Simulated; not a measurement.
# NC4O4, r2SCAN: a self-consistent calculation at fixed positions

Program: an electronic-structure code (development build), plane waves with its own PAW datasets. The system is an isolated atom, molecule or cluster in a periodic box.

## Input

Lengths are in Å, energies in eV and positions fractional. Keys for the starting density, mixing and convergence are left out.

```yaml
crystal:
  lattice:
    - [13.742577, 0.0, 0.0]
    - [0.0, 16.258724, 0.0]
    - [0.0, 0.0, 16.008499]
  atoms:
    - { symbol: "N", position: [0.500551774, 0.496657416, 0.501900152] }
    - { symbol: C, position: [0.549912299, 0.49834335, 0.580676095] }
    - { symbol: O, position: [0.587219225, 0.495538526, 0.645646249] }
    - { symbol: C, position: [0.469372241, 0.58434522, 0.517397267] }
    - { symbol: O, position: [0.438440204, 0.651099818, 0.536221506] }
    - { symbol: C, position: [0.452116423, 0.505183432, 0.415165183] }
    - { symbol: O, position: [0.412780775, 0.502054005, 0.354353751] }
    - { symbol: C, position: [0.543407039, 0.413589801, 0.482283916] }
    - { symbol: O, position: [0.572643829, 0.348900182, 0.462689692] }
kpoints:
  mp_grid: { grid: [1, 1, 1], shift: [0.0, 0.0, 0.0] }
magnetization:
  spin_polarized: true
scf:
  occupations: { method: gaussian, width: 0.0754 }
hamiltonian:
  pseudopotentials: { kind: paw }
  xc: r2scan
basis:
  ecutwfc: 500
```

## Result

- Free energy: -3647.6474 eV per cell, -405.2942 eV per atom (its zero depends on the PAW datasets)
- Energy extrapolated to zero smearing: -3647.6474 eV per cell
- Valence electrons: 45
- k-points at the start of the run: 1
- Spin: collinear
- Total spin moment of the cell: about 1.0 μB

Electrons near each atom are the smooth valence density's integral over a sphere (radii in Å: N 1.02, C 1.06, O 0.95). The spheres may overlap, only waves up to 11 Å⁻¹ are summed, and the values aren't ionic charges. The spin moments are the program's own, from other spheres that don't overlap.

| Atom | Electrons | Spin moment, μB |
|---|---|---|
| N 1 | 5.61 | 0.15 |
| C 2 | 5.18 | 0.04 |
| O 3 | 5.98 | 0.04 |
| C 4 | 4.85 | 0.02 |
| O 5 | 5.89 | 0.04 |
| C 6 | 5.25 | 0.03 |
| O 7 | 6.06 | 0.02 |
| C 8 | 5.00 | 0.02 |
| O 9 | 5.95 | 0.02 |

Long-wave Fourier components of the smooth valence density, as its integral over the cell times exp(-iG·r), in electrons:

| h k l | d, Å | Re | Im |
|---|---|---|---|
| 0 1 0 | 16.259 | -38.1 | -0.11 |
| 0 0 1 | 16.009 | -38.2 | -0.06 |
| 1 0 0 | 13.743 | -40.6 | 0.72 |
| 0 1 1 | 11.407 | 29.2 | 0.12 |
| 0 1 -1 | 11.407 | 34.0 | 0.04 |
| 1 1 0 | 10.496 | 39.4 | -0.59 |
| 1 -1 0 | 10.496 | 29.4 | -0.44 |
| 1 0 1 | 10.427 | 30.0 | -0.69 |
| 1 0 -1 | 10.427 | 39.5 | -0.71 |
| 1 1 1 | 8.777 | -26.3 | 0.50 |
| 1 1 -1 | 8.777 | -40.9 | 0.68 |
| 1 -1 1 | 8.777 | -21.0 | 0.46 |
| 1 -1 -1 | 8.777 | -27.0 | 0.35 |
| 0 2 0 | 8.129 | 23.0 | 0.20 |

This state isn't known to be the ground state.
